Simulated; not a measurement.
# V2Ca6N6, r2SCAN: a self-consistent calculation at fixed positions

Program: an electronic-structure code (development build), plane waves with its own PAW datasets. The cell is a slab in vacuum. It was generated, and needn't be a real material.

## Input

Lengths are in Å, energies in eV and positions fractional. Keys for the starting density, mixing and convergence are left out.

```yaml
crystal:
  lattice:
    - [8.373009, 0.0, 0.0]
    - [1.826922, 8.136601, 0.0]
    - [0.0, 0.0, 15.437475]
  atoms:
    - { symbol: V, position: [0.46903, 0.568559, 0.200463] }
    - { symbol: V, position: [0.931651, 0.801015, 0.089621] }
    - { symbol: Ca, position: [0.883347, 0.148297, 0.190716] }
    - { symbol: Ca, position: [0.513499, 0.230505, 0.091257] }
    - { symbol: Ca, position: [0.244436, 0.969718, 0.106208] }
    - { symbol: Ca, position: [0.148812, 0.433058, 0.175778] }
    - { symbol: Ca, position: [0.765785, 0.493751, 0.066753] }
    - { symbol: Ca, position: [0.613948, 0.885707, 0.20794] }
    - { symbol: "N", position: [0.648163, 0.389407, 0.201544] }
    - { symbol: "N", position: [0.750456, 0.985986, 0.084696] }
    - { symbol: "N", position: [0.914559, 0.66416, 0.171015] }
    - { symbol: "N", position: [0.473777, 0.723678, 0.107034] }
    - { symbol: "N", position: [0.063357, 0.81683, 0.00504] }
    - { symbol: "N", position: [0.99929, 0.273589, 0.061739] }
kpoints:
  mp_grid: { grid: [3, 3, 1], shift: [0.0, 0.5, 0.0] }
magnetization:
  spin_polarized: false
scf:
  occupations: { method: methfessel_paxton, width: 0.131 }
  lower_state_search: "off"
hamiltonian:
  pseudopotentials: { kind: paw }
  xc: r2scan
basis:
  ecutwfc: 500
```

## Result

- Free energy: -19070.0982 eV per cell, -1362.1499 eV per atom (its zero depends on the PAW datasets)
- Energy extrapolated to zero smearing: -19070.0963 eV per cell
- Valence electrons: 116
- k-points at the start of the run: 5
- Spin: not polarised

Electrons near each atom are the smooth valence density's integral over a sphere (radii in Å: V 1.40, Ca 1.40, N 1.02). The spheres may overlap, only waves up to 11 Å⁻¹ are summed, and the values aren't ionic charges.

| Atom | Electrons |
|---|---|
| V 1 | 12.40 |
| V 2 | 13.52 |
| Ca 3 | 8.47 |
| Ca 4 | 8.42 |
| Ca 5 | 8.36 |
| Ca 6 | 8.41 |
| Ca 7 | 8.45 |
| Ca 8 | 8.44 |
| N 9 | 4.72 |
| N 10 | 4.71 |
| N 11 | 4.86 |
| N 12 | 4.64 |
| N 13 | 4.70 |
| N 14 | 4.47 |

Long-wave Fourier components of the smooth valence density, as its integral over the cell times exp(-iG·r), in electrons:

| h k l | d, Å | Re | Im |
|---|---|---|---|
| 0 0 1 | 15.438 | 71.4 | -77.7 |
| 1 0 0 | 8.170 | 2.91 | 16.6 |
| 0 1 0 | 8.137 | -3.23 | 10.1 |
| 0 0 2 | 7.719 | -7.18 | -78.3 |
| 1 0 1 | 7.221 | 20.6 | 15.0 |
| 1 0 -1 | 7.221 | -2.53 | 4.16 |
| 0 1 1 | 7.198 | 7.17 | 13.4 |
| 0 1 -1 | 7.198 | -2.61 | 1.24 |
| 1 1 0 | 6.524 | 8.00 | 2.83 |
| 1 1 1 | 6.009 | 4.21 | -1.78 |
| 1 1 -1 | 6.009 | 3.35 | 8.24 |
| 1 0 2 | 5.611 | 26.1 | -3.22 |
| 1 0 -2 | 5.611 | 5.21 | 0.47 |
| 0 1 2 | 5.600 | 15.4 | 3.23 |

This state isn't known to be the ground state.
